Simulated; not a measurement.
# SnTe2I6, a composed functional: a self-consistent calculation at fixed positions

Program: an electronic-structure code (development build), plane waves with its own PAW datasets. The cell is a known structure type with other elements put in, then strained and with its atoms displaced. It was generated, and needn't be a real material.

## Input

Lengths are in Å, energies in eV and positions fractional. Keys for the starting density, mixing and convergence are left out.

```yaml
crystal:
  lattice:
    - [-0.284543, 5.664836, 5.523922]
    - [5.582644, -0.432012, 5.671391]
    - [5.346509, 5.576169, -0.195876]
  atoms:
    - { symbol: Sn, position: [0.996247, 0.012397, 0.988101] }
    - { symbol: Te, position: [0.254945, 0.237423, 0.242155] }
    - { symbol: Te, position: [0.751272, 0.765462, 0.743879] }
    - { symbol: I, position: [0.763437, 0.259125, 0.235655] }
    - { symbol: I, position: [0.246218, 0.758976, 0.224506] }
    - { symbol: I, position: [0.234364, 0.74621, 0.779068] }
    - { symbol: I, position: [0.748513, 0.253063, 0.768] }
    - { symbol: I, position: [0.235609, 0.263401, 0.738235] }
    - { symbol: I, position: [0.742886, 0.768444, 0.264136] }
kpoints:
  mp_grid: { grid: [2, 2, 2], shift: [0, 0, 0] }
magnetization:
  spin_polarized: false
scf:
  occupations: { method: fermi_dirac }
hamiltonian:
  pseudopotentials: { kind: paw }
  xc:
    exchange: hjs_pbesol
    correlation: pbesol
    exx: { coeff: 0.296, omega: 0.154 }
basis:
  ecutwfc: 420
```

## Result

The hybrid ran on the mesh above. Its free energy and density were then corrected to a 3×3×3 mesh, by adding the change that a PBEsol run showed between the two meshes.

- Free energy: -64619.1338 eV per cell, -7179.9038 eV per atom (its zero depends on the PAW datasets)
- Valence electrons: 148
- k-points at the start of the run: 8
- Spin: not polarised

Electrons near each atom are the smooth valence density's integral over a sphere (radii in Å: Sn 1.40, Te 1.40, I 1.40). The spheres may overlap, only waves up to 11 Å⁻¹ are summed, and the values aren't ionic charges.

| Atom | Electrons |
|---|---|
| Sn 1 | 12.20 |
| Te 2 | 13.69 |
| Te 3 | 13.69 |
| I 4 | 15.04 |
| I 5 | 15.01 |
| I 6 | 15.07 |
| I 7 | 15.03 |
| I 8 | 15.03 |
| I 9 | 15.01 |

Long-wave Fourier components of the smooth valence density, as its integral over the cell times exp(-iG·r), in electrons:

| h k l | d, Å | Re | Im |
|---|---|---|---|
| 0 1 0 | 6.898 | 14.5 | -1.02 |
| 1 0 0 | 6.675 | 15.5 | 0.37 |
| 0 0 1 | 6.533 | 17.9 | 0.81 |
| 1 1 1 | 6.244 | 17.0 | 0.03 |
| 1 0 1 | 5.810 | 13.6 | -0.07 |
| 1 1 0 | 5.688 | 13.3 | 0.17 |
| 0 1 1 | 5.589 | 13.2 | -2.61 |
| 1 -1 0 | 4.225 | 7.30 | 3.01 |
| 0 1 -1 | 4.192 | 7.62 | 1.83 |
| 1 0 -1 | 4.012 | 8.33 | -5.26 |
| 1 2 1 | 3.962 | 7.61 | 3.90 |
| 2 1 1 | 3.947 | 8.15 | -1.98 |
| 1 1 2 | 3.856 | 8.30 | 2.97 |
| 1 -1 1 | 3.636 | -0.59 | 0.95 |

This state isn't known to be the ground state.
